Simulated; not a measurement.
# Sn2, a composed functional: a self-consistent calculation at fixed positions

Program: an electronic-structure code (development build), plane waves with its own PAW datasets. The cell is a known structure type with other elements put in, at an estimated volume. It was generated, and needn't be a real material.

## Input

Lengths are in Å, energies in eV and positions fractional. Keys for the starting density, mixing and convergence are left out.

```yaml
crystal:
  lattice:
    - [0.0, 2.820643, 2.820643]
    - [2.820643, 0.0, 2.820643]
    - [2.820643, 2.820643, 0.0]
  atoms:
    - { symbol: Sn, position: [0.0, 0.0, 0.0] }
    - { symbol: Sn, position: [0.25, 0.25, 0.25] }
kpoints:
  mp_grid: { grid: [3, 3, 3], shift: [0, 0, 0] }
magnetization:
  spin_polarized: false
scf:
  occupations: { method: fermi_dirac }
hamiltonian:
  pseudopotentials: { kind: paw }
  xc: { preset: r2scan0, exx: 0.149 }
basis:
  ecutwfc: 500
```

## Result

The hybrid ran on the mesh above. Its free energy and density were then corrected to a 6×6×6 mesh, by adding the change that an r2SCAN run showed between the two meshes.

- Free energy: -12074.1990 eV per cell, -6037.0995 eV per atom (its zero depends on the PAW datasets)
- Valence electrons: 28
- k-points at the start of the run: 4
- Spin: not polarised

Electrons near each atom are the smooth valence density's integral over a sphere (radii in Å: Sn 1.40). The spheres may overlap, only waves up to 11 Å⁻¹ are summed, and the values aren't ionic charges.

| Atom | Electrons |
|---|---|
| Sn 1 | 13.05 |
| Sn 2 | 13.05 |

Long-wave Fourier components of the smooth valence density, as its integral over the cell times exp(-iG·r), in electrons:

| h k l | d, Å | Re | Im |
|---|---|---|---|
| 1 1 1 | 3.257 | 8.83 | 8.83 |
| 0 0 1 | 3.257 | 8.83 | -8.83 |
| 0 1 0 | 3.257 | 8.83 | -8.83 |
| 1 0 0 | 3.257 | 8.83 | -8.83 |
| 1 2 1 | 1.994 | 10.3 | 0.00 |
| 2 1 1 | 1.994 | 10.3 | 0.00 |
| 0 1 -1 | 1.994 | 10.3 | 0.00 |
| 1 0 -1 | 1.994 | 10.3 | 0.00 |
| 1 1 2 | 1.994 | 10.3 | 0.00 |
| 1 -1 0 | 1.994 | 10.3 | 0.00 |
| 0 1 2 | 1.701 | 4.01 | 4.01 |
| 0 2 1 | 1.701 | 4.01 | 4.01 |
| 1 0 2 | 1.701 | 4.01 | 4.01 |
| 1 2 2 | 1.701 | 4.01 | -4.01 |

This state isn't known to be the ground state.
